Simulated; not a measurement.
# SbPr2O6Dy, PBE: a self-consistent calculation at fixed positions

Program: an electronic-structure code (development build), plane waves with its own PAW datasets. The cell is a known structure type with other elements put in, then strained and with its atoms displaced. It was generated, and needn't be a real material.

## Input

Lengths are in Å, energies in eV and positions fractional. Keys for the starting density, mixing and convergence are left out.

```yaml
crystal:
  lattice:
    - [-0.000488, 4.172323, 4.168093]
    - [4.171025, -0.004964, 4.172568]
    - [4.170751, 4.176525, -0.00469]
  atoms:
    - { symbol: Sb, position: [0.011629, 0.986197, 0.004171] }
    - { symbol: Pr, position: [0.253165, 0.25476, 0.264702] }
    - { symbol: Pr, position: [0.736364, 0.760413, 0.739062] }
    - { symbol: O, position: [0.756008, 0.195936, 0.262976] }
    - { symbol: O, position: [0.25318, 0.730342, 0.245499] }
    - { symbol: O, position: [0.213905, 0.754998, 0.781964] }
    - { symbol: O, position: [0.765873, 0.226572, 0.770649] }
    - { symbol: O, position: [0.220082, 0.217226, 0.778363] }
    - { symbol: O, position: [0.756161, 0.768693, 0.237726] }
    - { symbol: Dy, position: [0.519631, 0.503977, 0.491278] }
kpoints:
  mp_grid: { grid: [4, 4, 4], shift: [0.0, 0.5, 0.5] }
magnetization:
  spin_polarized: false
scf:
  occupations: { method: fermi_dirac }
  lower_state_search: "off"
hamiltonian:
  pseudopotentials: { kind: paw }
  xc: pbe
basis:
  ecutwfc: 420
```

## Result

- Free energy: -34366.5268 eV per cell, -3436.6527 eV per atom (its zero depends on the PAW datasets)
- Energy extrapolated to zero smearing: -34365.6360 eV per cell
- Valence electrons: 97
- k-points at the start of the run: 32
- Spin: not polarised

Electrons near each atom are the smooth valence density's integral over a sphere (radii in Å: Sb 1.40, Pr 1.40, O 0.95, Dy 1.40). The spheres may overlap, only waves up to 11 Å⁻¹ are summed, and the values aren't ionic charges.

| Atom | Electrons |
|---|---|
| Sb 1 | 14.43 |
| Pr 2 | 10.34 |
| Pr 3 | 10.34 |
| O 4 | 5.72 |
| O 5 | 5.72 |
| O 6 | 5.75 |
| O 7 | 5.71 |
| O 8 | 5.77 |
| O 9 | 5.75 |
| Dy 10 | 18.37 |

Long-wave Fourier components of the smooth valence density, as its integral over the cell times exp(-iG·r), in electrons:

| h k l | d, Å | Re | Im |
|---|---|---|---|
| 0 1 0 | 4.823 | -0.53 | 1.79 |
| 0 0 1 | 4.822 | -3.24 | -1.37 |
| 1 0 0 | 4.816 | -2.45 | 1.36 |
| 1 1 1 | 4.815 | 1.48 | 1.62 |
| 1 0 1 | 4.177 | 20.8 | -1.56 |
| 1 1 0 | 4.173 | 20.5 | 0.30 |
| 0 1 1 | 4.171 | 20.9 | 2.78 |
| 0 1 -1 | 2.955 | 23.4 | -0.32 |
| 1 -1 0 | 2.952 | 23.8 | 0.82 |
| 1 1 2 | 2.951 | 23.4 | -0.56 |
| 1 0 -1 | 2.950 | 23.9 | -5.39 |
| 1 2 1 | 2.950 | 24.2 | -3.46 |
| 2 1 1 | 2.949 | 23.2 | -2.52 |
| 1 -1 1 | 2.520 | -2.61 | -1.18 |

This state isn't known to be the ground state.
